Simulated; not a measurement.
# Ga2H2Ni2Ho2, PBE: a self-consistent calculation at fixed positions

Program: an electronic-structure code (development build), plane waves with its own PAW datasets. The cell is a known structure type with other elements put in, at an estimated volume. It was generated, and needn't be a real material.

## Input

Lengths are in Å, energies in eV and positions fractional. Keys for the starting density, mixing and convergence are left out.

```yaml
crystal:
  lattice:
    - [4.12029547, 0.0, 4.86899127]
    - [-2.06014723, 3.56828111, 0.0]
    - [4.12029547, 0.0, -4.86899127]
  atoms:
    - { symbol: Ga, position: [0.1272, 0.3333, 0.5395] }
    - { symbol: Ga, position: [0.6272, 0.3333, 0.0395] }
    - { symbol: H, position: [0.28795, 0.3333, 0.37875] }
    - { symbol: H, position: [0.78795, 0.3333, 0.87875] }
    - { symbol: Ni, position: [0.39635, 0.6667, 0.93695] }
    - { symbol: Ni, position: [0.89635, 0.6667, 0.43695] }
    - { symbol: Ho, position: [0.0, 0.0, 0.0] }
    - { symbol: Ho, position: [0.5, 0.0, 0.5] }
kpoints:
  mp_grid: { grid: [3, 5, 3], shift: [0.5, 0.5, 0.5] }
magnetization:
  spin_polarized: true
scf:
  occupations: { method: fermi_dirac, width: 0.028 }
hamiltonian:
  pseudopotentials: { kind: paw }
  xc: pbe
basis:
  ecutwfc: 420
```

## Result

- Free energy: -41917.0146 eV per cell, -5239.6268 eV per atom (its zero depends on the PAW datasets)
- Energy extrapolated to zero smearing: -41916.9953 eV per cell
- Valence electrons: 106
- k-points at the start of the run: 23
- Spin: collinear
- Total spin moment of the cell: about 7.0 μB

Electrons near each atom are the smooth valence density's integral over a sphere (radii in Å: Ga 1.40, H 0.66, Ni 1.38, Ho 1.40). The spheres may overlap, only waves up to 11 Å⁻¹ are summed, and the values aren't ionic charges. The spin moments are the program's own, from other spheres that don't overlap.

| Atom | Electrons | Spin moment, μB |
|---|---|---|
| Ga 1 | 12.30 | 0.00 |
| Ga 2 | 12.30 | 0.00 |
| H 3 | 0.70 | -0.01 |
| H 4 | 0.70 | -0.01 |
| Ni 5 | 17.46 | -0.03 |
| Ni 6 | 17.46 | -0.03 |
| Ho 7 | 18.84 | 3.44 |
| Ho 8 | 18.84 | 3.44 |

Long-wave Fourier components of the smooth valence density, as its integral over the cell times exp(-iG·r), in electrons:

| h k l | d, Å | Re | Im |
|---|---|---|---|
| 1 0 -1 | 4.869 | -14.3 | 4.47 |
| 0 1 0 | 3.568 | 4.64 | 6.98 |
| 1 0 1 | 3.568 | 4.64 | -6.98 |
| 1 -1 1 | 3.568 | 4.60 | 6.98 |
| 1 1 -1 | 2.878 | 60.5 | -11.9 |
| 1 -1 -1 | 2.878 | 31.7 | 8.62 |
| 0 0 2 | 2.878 | 60.5 | 11.9 |
| 2 0 0 | 2.878 | 31.7 | 8.61 |
| 0 1 -2 | 2.878 | 31.7 | 8.61 |
| 2 -1 0 | 2.878 | 60.5 | -11.9 |
| 2 0 -2 | 2.434 | 52.0 | -1.35 |
| 1 1 1 | 2.060 | 56.2 | 0.00 |
| 1 -2 1 | 2.060 | 56.2 | 0.00 |
| 2 -1 2 | 2.060 | 56.2 | 0.00 |

This state isn't known to be the ground state. An open f shell has many self-consistent states, and a run often ends in a higher one.
